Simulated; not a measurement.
# Ca2V4O6, PBE +U: a self-consistent calculation at fixed positions

Program: an electronic-structure code (development build), plane waves with its own PAW datasets. The cell is a known structure type with other elements put in, at an estimated volume. It was generated, and needn't be a real material.

## Input

Lengths are in Å, energies in eV and positions fractional. Keys for the starting density, mixing and convergence are left out.

```yaml
crystal:
  lattice:
    - [9.80677104, 0.0, 0.0]
    - [0.0, 4.09196285, 0.0]
    - [0.0, 0.0, 3.45477072]
  atoms:
    - { symbol: Ca, position: [0.25, 0.25, 0.3433] }
    - { symbol: Ca, position: [0.75, 0.75, 0.6567] }
    - { symbol: V, position: [0.084, 0.75, 0.8466] }
    - { symbol: V, position: [0.416, 0.75, 0.8466] }
    - { symbol: V, position: [0.584, 0.25, 0.1534] }
    - { symbol: V, position: [0.916, 0.25, 0.1534] }
    - { symbol: O, position: [0.079, 0.25, 0.871] }
    - { symbol: O, position: [0.421, 0.25, 0.871] }
    - { symbol: O, position: [0.579, 0.75, 0.129] }
    - { symbol: O, position: [0.921, 0.75, 0.129] }
    - { symbol: O, position: [0.25, 0.75, 0.585] }
    - { symbol: O, position: [0.75, 0.25, 0.415] }
kpoints:
  mp_grid: { grid: [2, 5, 5], shift: [0.0, 0.0, 0.5] }
magnetization:
  spin_polarized: true
scf:
  occupations: { method: methfessel_paxton, width: 0.0249 }
hamiltonian:
  pseudopotentials: { kind: paw }
  xc: pbe
  hubbard: { projectors: atomic, sites: [{ species: V, l: d, u_eff: 6.64 }] }
basis:
  ecutwfc: 420
```

## Result

- Free energy: -18677.0839 eV per cell, -1556.4237 eV per atom (its zero depends on the PAW datasets)
- Energy extrapolated to zero smearing: -18677.0839 eV per cell
- Valence electrons: 108
- k-points at the start of the run: 26 (the crystal's symmetry wasn't imposed)
- Spin: collinear
- Total spin moment of the cell: about 0.0 μB

Electrons near each atom are the smooth valence density's integral over a sphere (radii in Å: Ca 1.40, V 1.40, O 0.95). The spheres may overlap, only waves up to 11 Å⁻¹ are summed, and the values aren't ionic charges. The spin moments are the program's own, from other spheres that don't overlap.

| Atom | Electrons | Spin moment, μB |
|---|---|---|
| Ca 1 | 8.84 | 0.00 |
| Ca 2 | 8.84 | 0.00 |
| V 3 | 12.95 | 1.91 |
| V 4 | 12.95 | -1.91 |
| V 5 | 12.95 | 1.91 |
| V 6 | 12.95 | -1.91 |
| O 7 | 5.84 | 0.00 |
| O 8 | 5.84 | 0.00 |
| O 9 | 5.84 | 0.00 |
| O 10 | 5.84 | 0.00 |
| O 11 | 5.89 | 0.00 |
| O 12 | 5.89 | 0.00 |

Long-wave Fourier components of the smooth valence density, as its integral over the cell times exp(-iG·r), in electrons:

| h k l | d, Å | Re | Im |
|---|---|---|---|
| 2 0 0 | 4.903 | 6.61 | 0.00 |
| 1 1 0 | 3.776 | 6.29 | 0.00 |
| 1 -1 0 | 3.776 | -6.29 | 0.00 |
| 0 0 1 | 3.455 | 18.9 | 0.00 |
| 1 0 1 | 3.259 | 16.1 | 0.00 |
| 1 0 -1 | 3.259 | -16.1 | 0.00 |
| 2 0 1 | 2.824 | 29.2 | 0.00 |
| 2 0 -1 | 2.824 | 29.2 | 0.00 |
| 0 1 1 | 2.640 | -25.6 | 0.00 |
| 0 1 -1 | 2.640 | 25.6 | 0.00 |
| 3 1 0 | 2.554 | 15.2 | 0.00 |
| 3 -1 0 | 2.554 | -15.2 | 0.00 |
| 1 1 1 | 2.549 | 1.64 | 0.00 |
| 1 1 -1 | 2.549 | 1.64 | 0.00 |

This state isn't known to be the ground state.
